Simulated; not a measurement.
# HSnGaCa, Hartree-Fock: a self-consistent calculation at fixed positions

Program: an electronic-structure code (development build), plane waves with its own PAW datasets. The cell is strained, with displaced atoms. It was generated, and needn't be a real material.

## Input

Lengths are in Å, energies in eV and positions fractional. Keys for the starting density, mixing and convergence are left out.

```yaml
crystal:
  lattice:
    - [2.211352, 3.831321, 0.002332]
    - [-2.211991, 3.83169, 0.00224]
    - [0.000104, 0.00299, 5.013673]
  atoms:
    - { symbol: H, position: [0.666558, 0.684105, 0.965884] }
    - { symbol: Sn, position: [0.344531, 0.329332, 0.454434] }
    - { symbol: Ga, position: [0.698865, 0.656319, 0.599676] }
    - { symbol: Ca, position: [0.005389, 0.005082, 0.006699] }
kpoints:
  mp_grid: { grid: [3, 3, 2], shift: [0, 0, 0] }
magnetization:
  spin_polarized: false
scf:
  occupations: { method: fermi_dirac, width: 0.1268 }
hamiltonian:
  pseudopotentials: { kind: paw }
  xc: hf
basis:
  ecutwfc: 420
```

## Result

The hybrid ran on the mesh above. Its free energy and density were then corrected to a 5×5×4 mesh, by adding the change that a PBE run showed between the two meshes.

- Free energy: -11525.4277 eV per cell, -2881.3569 eV per atom (its zero depends on the PAW datasets)
- Valence electrons: 38
- k-points at the start of the run: 10
- Spin: not polarised

Electrons near each atom are the smooth valence density's integral over a sphere (radii in Å: H 0.66, Sn 1.40, Ga 1.40, Ca 1.40). The spheres may overlap, only waves up to 11 Å⁻¹ are summed, and the values aren't ionic charges.

| Atom | Electrons |
|---|---|
| H 1 | 0.67 |
| Sn 2 | 12.43 |
| Ga 3 | 12.07 |
| Ca 4 | 8.21 |

Long-wave Fourier components of the smooth valence density, as its integral over the cell times exp(-iG·r), in electrons:

| h k l | d, Å | Re | Im |
|---|---|---|---|
| 0 0 1 | 5.014 | -11.4 | 3.21 |
| 1 1 0 | 3.832 | -4.86 | -0.35 |
| 0 1 0 | 3.831 | -4.28 | 0.33 |
| 1 0 0 | 3.831 | -2.76 | 1.96 |
| 1 1 1 | 3.046 | 19.8 | -4.65 |
| 0 1 1 | 3.045 | 6.45 | -0.84 |
| 1 0 1 | 3.045 | 4.75 | -0.70 |
| 0 1 -1 | 3.043 | 19.9 | 3.41 |
| 1 0 -1 | 3.043 | 19.2 | 0.64 |
| 1 1 -1 | 3.043 | 6.84 | 0.39 |
| 0 0 2 | 2.507 | 13.6 | -4.32 |
| 1 2 0 | 2.212 | 18.0 | -1.18 |
| 2 1 0 | 2.212 | 17.5 | -3.63 |
| 1 -1 0 | 2.212 | 17.7 | -2.47 |

This state isn't known to be the ground state.
